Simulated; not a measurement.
# H4O4Pb4Br4, r2SCAN: a self-consistent calculation at fixed positions

Program: an electronic-structure code (development build), plane waves with its own PAW datasets. The cell is strained, with displaced atoms. It was generated, and needn't be a real material.

## Input

Lengths are in Å, energies in eV and positions fractional. Keys for the starting density, mixing and convergence are left out.

```yaml
crystal:
  lattice:
    - [7.267569, 0.039205, 0.032463]
    - [0.021686, 4.077033, -0.039911]
    - [0.044017, -0.097834, 9.904449]
  atoms:
    - { symbol: H, position: [0.298307, 0.250785, 0.386787] }
    - { symbol: H, position: [0.204177, 0.748226, 0.884857] }
    - { symbol: H, position: [0.800476, 0.252904, 0.113578] }
    - { symbol: H, position: [0.700926, 0.748189, 0.612184] }
    - { symbol: O, position: [0.379338, 0.24538, 0.461548] }
    - { symbol: O, position: [0.120679, 0.745097, 0.961791] }
    - { symbol: O, position: [0.880111, 0.253255, 0.037862] }
    - { symbol: O, position: [0.621949, 0.743918, 0.539341] }
    - { symbol: Pb, position: [0.188994, 0.251586, 0.084472] }
    - { symbol: Pb, position: [0.3082, 0.745808, 0.584932] }
    - { symbol: Pb, position: [0.695149, 0.249776, 0.415034] }
    - { symbol: Pb, position: [0.807624, 0.751999, 0.916309] }
    - { symbol: Br, position: [0.05139, 0.749925, 0.321336] }
    - { symbol: Br, position: [0.448104, 0.253524, 0.821271] }
    - { symbol: Br, position: [0.551548, 0.747311, 0.180834] }
    - { symbol: Br, position: [0.945341, 0.25139, 0.681588] }
kpoints:
  mp_grid: { grid: [3, 5, 2], shift: [0.0, 0.0, 0.0] }
magnetization:
  spin_polarized: false
scf:
  occupations: { method: fermi_dirac }
  lower_state_search: "off"
hamiltonian:
  pseudopotentials: { kind: paw }
  xc: r2scan
basis:
  ecutwfc: 500
```

## Result

- Free energy: -61201.1971 eV per cell, -3825.0748 eV per atom (its zero depends on the PAW datasets)
- Energy extrapolated to zero smearing: -61201.1971 eV per cell
- Valence electrons: 112
- k-points at the start of the run: 16
- Spin: not polarised

Electrons near each atom are the smooth valence density's integral over a sphere (radii in Å: H 0.66, O 0.95, Pb 1.40, Br 1.40). The spheres may overlap, only waves up to 11 Å⁻¹ are summed, and the values aren't ionic charges.

| Atom | Electrons |
|---|---|
| H 1 | 1.10 |
| H 2 | 1.04 |
| H 3 | 1.12 |
| H 4 | 1.17 |
| O 5 | 5.88 |
| O 6 | 5.86 |
| O 7 | 5.90 |
| O 8 | 5.91 |
| Pb 9 | 11.85 |
| Pb 10 | 11.83 |
| Pb 11 | 11.83 |
| Pb 12 | 11.84 |
| Br 13 | 6.10 |
| Br 14 | 6.10 |
| Br 15 | 6.09 |
| Br 16 | 6.10 |

Long-wave Fourier components of the smooth valence density, as its integral over the cell times exp(-iG·r), in electrons:

| h k l | d, Å | Re | Im |
|---|---|---|---|
| 0 0 1 | 9.903 | 0.10 | 0.01 |
| 1 0 0 | 7.267 | 0.40 | 0.29 |
| 1 0 1 | 5.884 | 21.5 | -0.28 |
| 1 0 -1 | 5.834 | 21.4 | 0.16 |
| 0 0 2 | 4.951 | 27.4 | 0.12 |
| 1 0 2 | 4.109 | -17.6 | 0.10 |
| 0 1 0 | 4.076 | -0.76 | -0.01 |
| 1 0 -2 | 4.075 | 18.0 | -0.01 |
| 0 1 -1 | 3.796 | 10.0 | 0.08 |
| 0 1 1 | 3.744 | -10.2 | -0.28 |
| 2 0 0 | 3.634 | -15.0 | 0.15 |
| 1 1 0 | 3.572 | 0.13 | -0.13 |
| 1 -1 0 | 3.539 | -0.07 | 0.52 |
| 2 0 1 | 3.421 | -13.2 | -0.49 |

This state isn't known to be the ground state.
